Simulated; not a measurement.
# Cu2O2, LDA: a self-consistent calculation at fixed positions

Program: an electronic-structure code (development build), plane waves with its own PAW datasets. The cell is a known structure type with other elements put in, at an estimated volume. It was generated, and needn't be a real material.

## Input

Lengths are in Å, energies in eV and positions fractional. Keys for the starting density, mixing and convergence are left out.

```yaml
crystal:
  lattice:
    - [4.27217595, 2.13608797, 2.13608797]
    - [2.13608797, 4.27217595, 2.13608797]
    - [2.13608797, 2.13608797, 4.27217595]
  atoms:
    - { symbol: Cu, position: [0.0, 0.0, 0.0], spin: 1.0 }
    - { symbol: Cu, position: [0.5, 0.5, 0.5], spin: 1.0 }
    - { symbol: O, position: [0.25, 0.25, 0.25] }
    - { symbol: O, position: [0.75, 0.75, 0.75] }
kpoints:
  mp_grid: { grid: [7, 7, 7], shift: [0.5, 0.5, 0.5] }
magnetization:
  spin_polarized: true
scf:
  occupations: { method: fermi_dirac }
hamiltonian:
  pseudopotentials: { kind: paw }
  xc: lda
basis:
  ecutwfc: 420
```

## Result

- Free energy: -14218.5489 eV per cell, -3554.6372 eV per atom (its zero depends on the PAW datasets)
- Energy extrapolated to zero smearing: -14218.4931 eV per cell
- Valence electrons: 50
- k-points at the start of the run: 44
- Spin: collinear, with every site's spin moment under 0.01 μB

Electrons near each atom are the smooth valence density's integral over a sphere (radii in Å: Cu 1.40, O 0.95). The spheres may overlap, only waves up to 11 Å⁻¹ are summed, and the values aren't ionic charges.

| Atom | Electrons |
|---|---|
| Cu 1 | 18.52 |
| Cu 2 | 18.52 |
| O 3 | 5.55 |
| O 4 | 5.55 |

Long-wave Fourier components of the smooth valence density, as its integral over the cell times exp(-iG·r), in electrons:

| h k l | d, Å | Re | Im |
|---|---|---|---|
| 0 1 1 | 2.466 | 18.7 | 0.00 |
| 1 0 1 | 2.466 | 18.7 | 0.00 |
| 1 1 0 | 2.466 | 18.7 | 0.00 |
| 2 2 2 | 2.466 | 18.7 | 0.00 |
| 1 1 2 | 2.136 | 30.3 | 0.00 |
| 1 2 1 | 2.136 | 30.3 | 0.00 |
| 2 1 1 | 2.136 | 30.3 | 0.00 |
| 0 1 -1 | 1.510 | 21.0 | 0.00 |
| 1 0 -1 | 1.510 | 21.0 | 0.00 |
| 1 -1 0 | 1.510 | 21.0 | 0.00 |
| 3 3 2 | 1.510 | 20.9 | 0.00 |
| 3 2 3 | 1.510 | 20.9 | 0.00 |
| 2 3 3 | 1.510 | 20.9 | 0.00 |
| 0 0 2 | 1.288 | 11.7 | 0.00 |

This state isn't known to be the ground state.
